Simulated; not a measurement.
# KRh2P2LiBO4Si, a composed functional: a self-consistent calculation at fixed positions

Program: an electronic-structure code (development build), plane waves with its own PAW datasets. The cell is a stack of two films. It was generated, and needn't be a real material.

## Input

Lengths are in Å, energies in eV and positions fractional. Keys for the starting density, mixing and convergence are left out.

```yaml
crystal:
  lattice:
    - [4.127336, -0.012534, 0.081429]
    - [-0.012534, 4.164319, -0.023332]
    - [0.20325, -0.058238, 10.603804]
  atoms:
    - { symbol: K, position: [0.150338, 0.805752, 0.204843] }
    - { symbol: Rh, position: [0.17967, 0.32247, 0.493384] }
    - { symbol: Rh, position: [0.647551, 0.825956, 0.500552] }
    - { symbol: P, position: [0.640903, 0.33397, 0.374579] }
    - { symbol: P, position: [0.67923, 0.317826, 0.062017] }
    - { symbol: Li, position: [0.992774, 0.936746, 0.834957] }
    - { symbol: B, position: [0.003623, 0.388558, 0.652453] }
    - { symbol: O, position: [0.653412, 0.704705, 0.752436] }
    - { symbol: O, position: [0.230098, 0.566874, 0.942059] }
    - { symbol: O, position: [0.329575, 0.135061, 0.742415] }
    - { symbol: O, position: [0.747931, 0.25203, 0.935571] }
    - { symbol: Si, position: [0.522267, 0.389, 0.838588] }
kpoints:
  mp_grid: { grid: [5, 4, 2], shift: [0.0, 0.0, 0.5] }
magnetization:
  spin_polarized: false
scf:
  occupations: { method: fermi_dirac, width: 0.0987 }
  lower_state_search: "off"
hamiltonian:
  pseudopotentials: { kind: paw }
  xc: { exchange: { pbe: 0.16, rpbe: 0.84 }, correlation: lyp }
basis:
  ecutwfc: 420
```

## Result

- Free energy: -19150.7066 eV per cell, -1595.8922 eV per atom (its zero depends on the PAW datasets)
- Energy extrapolated to zero smearing: -19150.6040 eV per cell
- Valence electrons: 87
- k-points at the start of the run: 20
- Spin: not polarised

Electrons near each atom are the smooth valence density's integral over a sphere (radii in Å: K 1.40, Rh 1.40, P 1.39, Li 1.40, B 1.15, O 0.95, Si 1.40). The spheres may overlap, only waves up to 11 Å⁻¹ are summed, and the values aren't ionic charges.

| Atom | Electrons |
|---|---|
| K 1 | 7.87 |
| Rh 2 | 16.55 |
| Rh 3 | 15.99 |
| P 4 | 4.69 |
| P 5 | 6.34 |
| Li 6 | 3.70 |
| B 7 | 2.69 |
| O 8 | 5.69 |
| O 9 | 5.67 |
| O 10 | 5.72 |
| O 11 | 6.32 |
| Si 12 | 6.89 |

Long-wave Fourier components of the smooth valence density, as its integral over the cell times exp(-iG·r), in electrons:

| h k l | d, Å | Re | Im |
|---|---|---|---|
| 0 0 1 | 10.597 | -16.9 | 10.1 |
| 0 0 2 | 5.299 | 19.3 | 7.86 |
| 0 1 0 | 4.164 | -3.93 | -2.47 |
| 1 0 0 | 4.125 | -4.24 | -1.89 |
| 1 0 1 | 3.896 | 0.23 | -4.40 |
| 0 1 -1 | 3.890 | -6.96 | 0.00 |
| 0 1 1 | 3.861 | 0.45 | -1.24 |
| 1 0 -1 | 3.795 | 5.91 | 6.13 |
| 0 0 3 | 3.532 | -23.3 | -1.63 |
| 1 0 2 | 3.318 | -3.56 | 1.36 |
| 0 1 -2 | 3.292 | -12.0 | -4.72 |
| 0 1 2 | 3.257 | -2.40 | -11.4 |
| 1 0 -2 | 3.195 | 2.01 | 5.47 |
| 1 -1 0 | 2.939 | 7.16 | 11.2 |

This state isn't known to be the ground state.
